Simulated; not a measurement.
# Si2Ru2Pr, r2SCAN: a self-consistent calculation at fixed positions

Program: an electronic-structure code (development build), plane waves with its own PAW datasets. The cell is a known structure type with other elements put in, then strained and with its atoms displaced. It was generated, and needn't be a real material.

## Input

Lengths are in Å, energies in eV and positions fractional. Keys for the starting density, mixing and convergence are left out.

```yaml
crystal:
  lattice:
    - [0.032158, 4.050297, 0.01198]
    - [4.043385, 0.032158, 0.010799]
    - [2.02461, 2.026628, -4.898795]
  atoms:
    - { symbol: Si, position: [0.384007, 0.375687, 0.233918] }
    - { symbol: Si, position: [0.611086, 0.608833, 0.764299] }
    - { symbol: Ru, position: [0.762443, 0.262254, 0.494946] }
    - { symbol: Ru, position: [0.238848, 0.749733, 0.500084] }
    - { symbol: Pr, position: [0.000176, 0.002449, 0.000322] }
kpoints:
  mp_grid: { grid: [5, 5, 4], shift: [0.5, 0.5, 0.5] }
magnetization:
  spin_polarized: false
scf:
  occupations: { method: fermi_dirac }
  lower_state_search: standard
hamiltonian:
  pseudopotentials: { kind: paw }
  xc: r2scan
basis:
  ecutwfc: 500
```

## Result

- Free energy: -20011.3352 eV per cell, -4002.2670 eV per atom (its zero depends on the PAW datasets)
- Energy extrapolated to zero smearing: -20011.1811 eV per cell
- Valence electrons: 53
- k-points at the start of the run: 50
- Spin: not polarised

Electrons near each atom are the smooth valence density's integral over a sphere (radii in Å: Si 1.40, Ru 1.40, Pr 1.40). The spheres may overlap, only waves up to 11 Å⁻¹ are summed, and the values aren't ionic charges.

| Atom | Electrons |
|---|---|
| Si 1 | 4.09 |
| Si 2 | 4.07 |
| Ru 3 | 15.50 |
| Ru 4 | 15.49 |
| Pr 5 | 10.47 |

Long-wave Fourier components of the smooth valence density, as its integral over the cell times exp(-iG·r), in electrons:

| h k l | d, Å | Re | Im |
|---|---|---|---|
| 0 0 1 | 4.910 | -16.7 | -0.43 |
| 1 0 0 | 3.752 | 6.31 | -0.06 |
| 0 1 0 | 3.745 | 3.73 | -0.21 |
| 1 0 1 | 3.736 | 3.37 | -0.09 |
| 0 1 1 | 3.732 | 5.19 | -0.29 |
| 1 1 1 | 2.884 | -11.4 | 0.55 |
| 1 -1 0 | 2.839 | -11.4 | -0.62 |
| 1 0 -1 | 2.553 | 3.46 | 0.04 |
| 0 1 -1 | 2.551 | 5.85 | -0.07 |
| 1 0 2 | 2.538 | 5.59 | 0.02 |
| 0 1 2 | 2.538 | 4.78 | -0.04 |
| 1 1 0 | 2.496 | 19.9 | -0.72 |
| 1 1 2 | 2.478 | 19.7 | -0.25 |
| 1 -1 -1 | 2.458 | 19.5 | 0.34 |

This state isn't known to be the ground state.
